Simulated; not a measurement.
# Sr2Se2Bi2, a composed functional: a self-consistent calculation at fixed positions

Program: an electronic-structure code (development build), plane waves with its own PAW datasets. The cell is a known structure type with other elements put in, at an estimated volume, with no exact symmetry. It was generated, and needn't be a real material.

## Input

Lengths are in Å, energies in eV and positions fractional. Keys for the starting density, mixing and convergence are left out.

```yaml
crystal:
  lattice:
    - [2.52715224, 4.28161994, -0.02750684]
    - [-2.50806944, 4.27060304, -0.03675892]
    - [0.01674134, -0.06714294, 9.03562182]
  atoms:
    - { symbol: Sr, position: [0.342799, 0.262949, 0.247648] }
    - { symbol: Sr, position: [0.714397, 0.670608, 0.762062] }
    - { symbol: Se, position: [0.974625, 0.009562, 0.99705] }
    - { symbol: Se, position: [0.970493, 0.026051, 0.486009] }
    - { symbol: Bi, position: [0.359234, 0.35841, 0.734076] }
    - { symbol: Bi, position: [0.632687, 0.619599, 0.248788] }
kpoints:
  mp_grid: { grid: [4, 4, 2], shift: [0.0, 0.5, 0.0] }
magnetization:
  spin_polarized: false
scf:
  occupations: { method: gaussian, width: 0.0358 }
  lower_state_search: "off"
hamiltonian:
  pseudopotentials: { kind: paw }
  xc: { exchange: r2scan, correlation: pbesol }
basis:
  ecutwfc: 500
```

## Result

- Free energy: -42943.9061 eV per cell, -7157.3177 eV per atom (its zero depends on the PAW datasets)
- Energy extrapolated to zero smearing: -42943.9052 eV per cell
- Valence electrons: 82
- k-points at the start of the run: 16
- Spin: not polarised

Electrons near each atom are the smooth valence density's integral over a sphere (radii in Å: Sr 1.40, Se 1.40, Bi 1.40). The spheres may overlap, only waves up to 11 Å⁻¹ are summed, and the values aren't ionic charges.

| Atom | Electrons |
|---|---|
| Sr 1 | 8.17 |
| Sr 2 | 8.17 |
| Se 3 | 14.82 |
| Se 4 | 14.77 |
| Bi 5 | 12.98 |
| Bi 6 | 12.97 |

Long-wave Fourier components of the smooth valence density, as its integral over the cell times exp(-iG·r), in electrons:

| h k l | d, Å | Re | Im |
|---|---|---|---|
| 0 0 1 | 9.035 | -0.40 | -1.13 |
| 0 0 2 | 4.517 | -8.77 | 1.29 |
| 1 0 0 | 4.347 | 6.95 | 5.03 |
| 0 1 0 | 4.330 | 7.96 | -4.68 |
| 1 1 0 | 4.276 | 14.1 | 1.11 |
| 1 0 -1 | 3.924 | -4.00 | -0.64 |
| 0 1 -1 | 3.922 | -2.74 | 4.61 |
| 1 0 1 | 3.911 | 5.16 | 2.44 |
| 0 1 1 | 3.889 | 3.90 | 0.24 |
| 1 1 -1 | 3.887 | 11.9 | 2.20 |
| 1 1 1 | 3.843 | -12.2 | -2.79 |
| 0 1 -2 | 3.143 | 37.7 | -4.40 |
| 1 0 -2 | 3.139 | 38.9 | -0.01 |
| 1 1 -2 | 3.129 | 29.3 | -0.40 |

This state isn't known to be the ground state.
